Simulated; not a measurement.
# Bi2CaC2O8, PBE: a self-consistent calculation at fixed positions

Program: an electronic-structure code (development build), plane waves with its own PAW datasets. The cell matches entry 9004678 of the Crystallography Open Database, at 0.983 times its volume per atom.

## Input

Lengths are in Å, energies in eV and positions fractional. Keys for the starting density, mixing and convergence are left out.

```yaml
crystal:
  lattice:
    - [0.0, 3.752515, 0.0]
    - [3.751223, 0.0, 0.0]
    - [1.875611, 1.876258, -10.800587]
  atoms:
    - { symbol: Bi, position: [0.69085, 0.69085, 0.6183] }
    - { symbol: Bi, position: [0.30915, 0.30915, 0.3817] }
    - { symbol: Ca, position: [0.5, 0.5, 0.0] }
    - { symbol: C, position: [0.9107, 0.9107, 0.1786] }
    - { symbol: C, position: [0.0893, 0.0893, 0.8214] }
    - { symbol: O, position: [0.2558, 0.7558, 0.4884] }
    - { symbol: O, position: [0.7442, 0.2442, 0.5116] }
    - { symbol: O, position: [0.6449, 0.9379, 0.1242] }
    - { symbol: O, position: [0.2309, 0.9379, 0.1242] }
    - { symbol: O, position: [0.3551, 0.0621, 0.8758] }
    - { symbol: O, position: [0.7691, 0.0621, 0.8758] }
    - { symbol: O, position: [0.8498, 0.8498, 0.3004] }
    - { symbol: O, position: [0.1502, 0.1502, 0.6996] }
kpoints:
  mp_grid: { grid: [5, 5, 2], shift: [0.5, 0.5, 0.0] }
magnetization:
  spin_polarized: false
scf:
  occupations: { method: fermi_dirac }
  lower_state_search: "off"
hamiltonian:
  pseudopotentials: { kind: paw }
  xc: pbe
basis:
  ecutwfc: 420
```

## Result

- Free energy: -31640.4489 eV per cell, -2433.8807 eV per atom (its zero depends on the PAW datasets)
- Energy extrapolated to zero smearing: -31640.3657 eV per cell
- Valence electrons: 96
- k-points at the start of the run: 26
- Spin: not polarised

Electrons near each atom are the smooth valence density's integral over a sphere (radii in Å: Bi 1.40, Ca 1.40, C 1.06, O 0.95). The spheres may overlap, only waves up to 11 Å⁻¹ are summed, and the values aren't ionic charges.

| Atom | Electrons |
|---|---|
| Bi 1 | 12.72 |
| Bi 2 | 12.72 |
| Ca 3 | 8.55 |
| C 4 | 6.24 |
| C 5 | 6.24 |
| O 6 | 5.71 |
| O 7 | 5.71 |
| O 8 | 6.16 |
| O 9 | 6.16 |
| O 10 | 6.16 |
| O 11 | 6.16 |
| O 12 | 5.91 |
| O 13 | 5.91 |

Long-wave Fourier components of the smooth valence density, as the integral over the cell of the density times exp(-iG·r), in electrons:

| h k l | d, Å | Re | Im |
|---|---|---|---|
| 0 0 1 | 10.801 | -6.79 | 0.00 |
| 0 0 2 | 5.400 | 8.30 | 0.00 |
| 1 0 0 | 3.697 | -8.58 | 0.00 |
| 1 0 1 | 3.697 | -8.58 | 0.00 |
| 0 1 0 | 3.696 | 15.5 | 0.00 |
| 0 1 1 | 3.696 | 15.5 | 0.00 |
| 0 0 3 | 3.600 | -2.00 | 0.00 |
| 1 0 2 | 3.328 | -0.93 | 0.00 |
| 1 0 -1 | 3.328 | -0.93 | 0.00 |
| 0 1 2 | 3.327 | 6.35 | 0.00 |
| 0 1 -1 | 3.327 | 6.35 | 0.00 |
| 1 0 3 | 2.833 | -22.9 | 0.00 |
| 1 0 -2 | 2.833 | -22.9 | 0.00 |
| 0 1 3 | 2.833 | -27.7 | 0.00 |

This state isn't known to be the ground state.
